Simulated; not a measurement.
# S6Ba2Ag2Er2, PBE: a self-consistent calculation at fixed positions

Program: an electronic-structure code (development build), plane waves with its own PAW datasets. The cell is strained, with displaced atoms. It was generated, and needn't be a real material.

## Input

Lengths are in Å, energies in eV and positions fractional. Keys for the starting density, mixing and convergence are left out.

```yaml
crystal:
  lattice:
    - [0.064721, 4.030975, 0.009091]
    - [8.490117, -1.875695, 0.008574]
    - [1.9017, 0.012639, -8.222452]
  atoms:
    - { symbol: S, position: [0.464303, 0.99333, 0.505362] }
    - { symbol: S, position: [0.669419, 0.350399, 0.695608] }
    - { symbol: S, position: [0.318416, 0.64437, 0.299316] }
    - { symbol: S, position: [0.024987, 0.999813, 0.001029] }
    - { symbol: S, position: [0.32521, 0.660962, 0.884743] }
    - { symbol: S, position: [0.688171, 0.335096, 0.123822] }
    - { symbol: Ba, position: [0.144982, 0.2731, 0.429591] }
    - { symbol: Ba, position: [0.852645, 0.721308, 0.576099] }
    - { symbol: Ag, position: [0.511492, 0.018254, 0.790438] }
    - { symbol: Ag, position: [0.451041, 0.975766, 0.187593] }
    - { symbol: Er, position: [0.165606, 0.324978, 0.925289] }
    - { symbol: Er, position: [0.831411, 0.674894, 0.095059] }
kpoints:
  mp_grid: { grid: [5, 2, 3], shift: [0.5, 0.0, 0.0] }
magnetization:
  spin_polarized: false
scf:
  occupations: { method: fermi_dirac }
  lower_state_search: "off"
hamiltonian:
  pseudopotentials: { kind: paw }
  xc: pbe
basis:
  ecutwfc: 420
```

## Result

- Free energy: -56682.3803 eV per cell, -4723.5317 eV per atom (its zero depends on the PAW datasets)
- Energy extrapolated to zero smearing: -56681.7857 eV per cell
- Valence electrons: 138
- k-points at the start of the run: 16
- Spin: not polarised

Electrons near each atom are the smooth valence density's integral over a sphere (radii in Å: S 1.32, Ba 1.40, Ag 1.40, Er 1.40). The spheres may overlap, only waves up to 11 Å⁻¹ are summed, and the values aren't ionic charges.

| Atom | Electrons |
|---|---|
| S 1 | 5.40 |
| S 2 | 5.36 |
| S 3 | 5.42 |
| S 4 | 5.46 |
| S 5 | 5.37 |
| S 6 | 5.41 |
| Ba 7 | 7.40 |
| Ba 8 | 7.39 |
| Ag 9 | 18.00 |
| Ag 10 | 18.04 |
| Er 11 | 20.02 |
| Er 12 | 20.04 |

Long-wave Fourier components of the smooth valence density, as the integral over the cell of the density times exp(-iG·r), in electrons:

| h k l | d, Å | Re | Im |
|---|---|---|---|
| 0 1 0 | 8.303 | 12.7 | 0.66 |
| 0 0 1 | 8.225 | 35.8 | -1.30 |
| 0 1 1 | 6.633 | 12.8 | 1.59 |
| 0 1 -1 | 5.282 | -21.0 | -2.30 |
| 0 2 0 | 4.152 | 0.81 | 0.91 |
| 0 0 2 | 4.113 | 1.29 | -6.23 |
| 0 2 1 | 4.093 | -8.55 | 3.40 |
| 0 1 2 | 4.065 | 6.07 | -5.75 |
| 1 0 0 | 3.945 | -12.6 | -4.67 |
| 1 -1 0 | 3.887 | -11.7 | -3.94 |
| 1 0 1 | 3.627 | 10.2 | -4.36 |
| 1 -1 -1 | 3.594 | 15.6 | 1.97 |
| 1 0 -1 | 3.491 | 1.29 | 0.38 |
| 1 -1 1 | 3.440 | -4.50 | -0.97 |

This state isn't known to be the ground state. Spin polarisation was switched off, and a magnetic state may lie much lower.
